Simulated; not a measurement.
# Si2DyRh2, PBEsol +U: a self-consistent calculation at fixed positions

Program: an electronic-structure code (development build), plane waves with its own PAW datasets. The cell is a crystal's, with a point defect. It was generated, and needn't be a real material.

## Input

Lengths are in Å, energies in eV and positions fractional. Keys for the starting density, mixing and convergence are left out.

```yaml
crystal:
  lattice:
    - [5.50988, -0.014824, 0.080913]
    - [-2.767778, 4.856432, -0.07441]
    - [0.052226, -0.025306, 3.526712]
  symmetry: { detect: false, time_reversal: true }
  atoms:
    - { symbol: Si, position: [0.321622, 0.66703, 0.988313] }
    - { symbol: Si, position: [0.66362, 0.320072, 0.989649] }
    - { symbol: Dy, position: [0.022311, 0.045613, 0.049288] }
    - { symbol: Rh, position: [0.519376, 0.036128, 0.469597] }
    - { symbol: Rh, position: [0.97994, 0.516973, 0.510802] }
kpoints:
  mp_grid: { grid: [4, 4, 5], shift: [0.0, 0.0, 0.0] }
magnetization:
  spin_polarized: false
scf:
  occupations: { method: tetrahedron }
hamiltonian:
  pseudopotentials: { kind: paw }
  xc: pbesol
  hubbard:
    projectors: all-electron-ortho-atomic
    sites:
      - { species: Dy, l: f, u_eff: 4.85 }
      - { species: Rh, l: d, u_eff: 0.62 }
basis:
  ecutwfc: 420
```

## Result

- Free energy: -24413.3107 eV per cell, -4882.6621 eV per atom (its zero depends on the PAW datasets)
- Valence electrons: 62
- k-points at the start of the run: 42
- Spin: not polarised

Electrons near each atom are the smooth valence density's integral over a sphere (radii in Å: Si 1.40, Dy 1.40, Rh 1.40). The spheres may overlap, only waves up to 11 Å⁻¹ are summed, and the values aren't ionic charges.

| Atom | Electrons |
|---|---|
| Si 1 | 3.44 |
| Si 2 | 4.04 |
| Dy 3 | 17.92 |
| Rh 4 | 16.69 |
| Rh 5 | 16.64 |

Eigenvalues of the Hubbard occupation matrices (for one spin):

- Dy 3 4f: 0.00 0.00 0.95 0.98 0.99 0.99 0.99
- Rh 4 4d: 0.78 0.81 0.87 0.89 0.89
- Rh 5 4d: 0.77 0.80 0.88 0.88 0.89

Long-wave Fourier components of the smooth valence density, as its integral over the cell times exp(-iG·r), in electrons:

| h k l | d, Å | Re | Im |
|---|---|---|---|
| 0 1 0 | 4.849 | 13.0 | -6.42 |
| 1 -1 0 | 4.800 | -14.4 | -2.37 |
| 1 0 0 | 4.779 | 13.7 | 1.10 |
| 0 0 1 | 3.525 | -7.44 | -5.58 |
| 1 -1 1 | 2.886 | 31.3 | 2.63 |
| 0 1 -1 | 2.871 | 12.5 | 4.15 |
| 1 0 1 | 2.862 | 10.3 | -5.31 |
| 0 1 1 | 2.832 | 9.25 | -8.43 |
| 1 0 -1 | 2.812 | 11.0 | -3.05 |
| 1 -1 -1 | 2.798 | 29.6 | 7.51 |
| 1 -2 0 | 2.794 | 12.5 | 4.92 |
| 1 1 0 | 2.782 | -6.86 | -1.57 |
| 2 -1 0 | 2.754 | 14.0 | -3.50 |
| 0 2 0 | 2.424 | 24.8 | -11.5 |

This state isn't known to be the ground state.
